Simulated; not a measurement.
# Br2Zn, PBE: a self-consistent calculation at fixed positions

Program: an electronic-structure code (development build), plane waves with its own PAW datasets. The cell is a crystal's, with a point defect. It was generated, and needn't be a real material.

## Input

Lengths are in Å, energies in eV and positions fractional. Keys for the starting density, mixing and convergence are left out.

```yaml
crystal:
  lattice:
    - [3.869559, 0.043488, -0.053944]
    - [-1.897118, 3.225682, -0.034517]
    - [-0.111023, -2.278029, 6.419644]
  atoms:
    - { symbol: Br, position: [0.995589, 0.019435, 0.007614] }
    - { symbol: Zn, position: [0.155335, 0.491288, 0.745072] }
    - { symbol: Br, position: [0.691774, 0.400711, 0.202264] }
kpoints:
  mp_grid: { grid: [6, 6, 3], shift: [0.5, 0.0, 0.5] }
magnetization:
  spin_polarized: false
scf:
  occupations: { method: fermi_dirac }
  lower_state_search: "off"
hamiltonian:
  pseudopotentials: { kind: paw }
  xc: pbe
basis:
  ecutwfc: 420
```

## Result

- Free energy: -8882.4283 eV per cell, -2960.8094 eV per atom (its zero depends on the PAW datasets)
- Energy extrapolated to zero smearing: -8882.3962 eV per cell
- Valence electrons: 26
- k-points at the start of the run: 54
- Spin: not polarised

Electrons near each atom are the smooth valence density's integral over a sphere (radii in Å: Br 1.40, Zn 1.40). The spheres may overlap, only waves up to 11 Å⁻¹ are summed, and the values aren't ionic charges.

| Atom | Electrons |
|---|---|
| Br 1 | 6.26 |
| Zn 2 | 10.89 |
| Br 3 | 6.23 |

Long-wave Fourier components of the smooth valence density, as its integral over the cell times exp(-iG·r), in electrons:

| h k l | d, Å | Re | Im |
|---|---|---|---|
| 0 0 1 | 6.374 | 7.03 | 5.08 |
| 1 0 0 | 3.281 | 6.94 | -4.08 |
| 1 -1 0 | 3.245 | -2.19 | 4.78 |
| 0 1 -1 | 3.219 | 3.98 | 5.43 |
| 1 0 -1 | 3.208 | -7.39 | -4.66 |
| 0 0 2 | 3.187 | -8.19 | -2.40 |
| 1 -1 1 | 3.107 | -7.25 | -4.38 |
| 0 1 0 | 3.040 | -7.94 | -2.41 |
| 0 1 -2 | 2.731 | 12.5 | -0.12 |
| 1 -1 -1 | 2.716 | 11.2 | 3.08 |
| 1 0 1 | 2.694 | 10.5 | 6.02 |
| 1 0 -2 | 2.576 | -2.43 | 4.86 |
| 1 -1 2 | 2.489 | 5.43 | -4.36 |
| 0 1 1 | 2.431 | 0.87 | -6.68 |

This state isn't known to be the ground state.
